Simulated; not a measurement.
# Pb2Ru2, revPBE: a self-consistent calculation at fixed positions

Program: an electronic-structure code (development build), plane waves with its own PAW datasets. The cell is a known structure type with other elements put in, at an estimated volume. It was generated, and needn't be a real material.

## Input

Lengths are in Å, energies in eV and positions fractional. Keys for the starting density, mixing and convergence are left out.

```yaml
crystal:
  lattice:
    - [4.015921, 0.0, 0.0]
    - [-2.007961, 3.47789, 0.0]
    - [0.0, 0.0, 5.597951]
  atoms:
    - { symbol: Pb, position: [0.3333, 0.6667, 0.25] }
    - { symbol: Pb, position: [0.6666, 0.3333, 0.75] }
    - { symbol: Ru, position: [0.0, 0.0, 0.0] }
    - { symbol: Ru, position: [0.0, 0.0, 0.5] }
kpoints:
  mp_grid: { grid: [5, 5, 3], shift: [0.0, 0.0, 0.0] }
magnetization:
  spin_polarized: false
scf:
  occupations: { method: fermi_dirac }
  lower_state_search: "off"
hamiltonian:
  pseudopotentials: { kind: paw }
  xc: revpbe
basis:
  ecutwfc: 420
```

## Result

- Free energy: -35599.6766 eV per cell, -8899.9191 eV per atom (its zero depends on the PAW datasets)
- Energy extrapolated to zero smearing: -35599.6009 eV per cell
- Valence electrons: 60
- k-points at the start of the run: 18
- Spin: not polarised

Electrons near each atom are the smooth valence density's integral over a sphere (radii in Å: Pb 1.40, Ru 1.40). The spheres may overlap, only waves up to 11 Å⁻¹ are summed, and the values aren't ionic charges.

| Atom | Electrons |
|---|---|
| Pb 1 | 12.30 |
| Pb 2 | 12.30 |
| Ru 3 | 15.29 |
| Ru 4 | 15.29 |

Long-wave Fourier components of the smooth valence density, as its integral over the cell times exp(-iG·r), in electrons:

| h k l | d, Å | Re | Im |
|---|---|---|---|
| 0 1 0 | 3.478 | 13.3 | 0.00 |
| 1 0 0 | 3.478 | 13.3 | 0.00 |
| 1 -1 0 | 3.478 | 13.3 | 0.00 |
| 0 1 1 | 2.954 | 12.7 | 0.00 |
| 0 1 -1 | 2.954 | -12.7 | 0.00 |
| 1 0 1 | 2.954 | -12.7 | 0.00 |
| 1 0 -1 | 2.954 | 12.7 | 0.00 |
| 1 -1 1 | 2.954 | 12.7 | 0.00 |
| 1 -1 -1 | 2.954 | -12.7 | 0.00 |
| 0 0 2 | 2.799 | 4.18 | 0.00 |
| 0 1 2 | 2.180 | 18.2 | 0.00 |
| 0 1 -2 | 2.180 | 18.2 | 0.00 |
| 1 0 2 | 2.180 | 18.2 | 0.00 |
| 1 0 -2 | 2.180 | 18.2 | 0.00 |

This state isn't known to be the ground state.
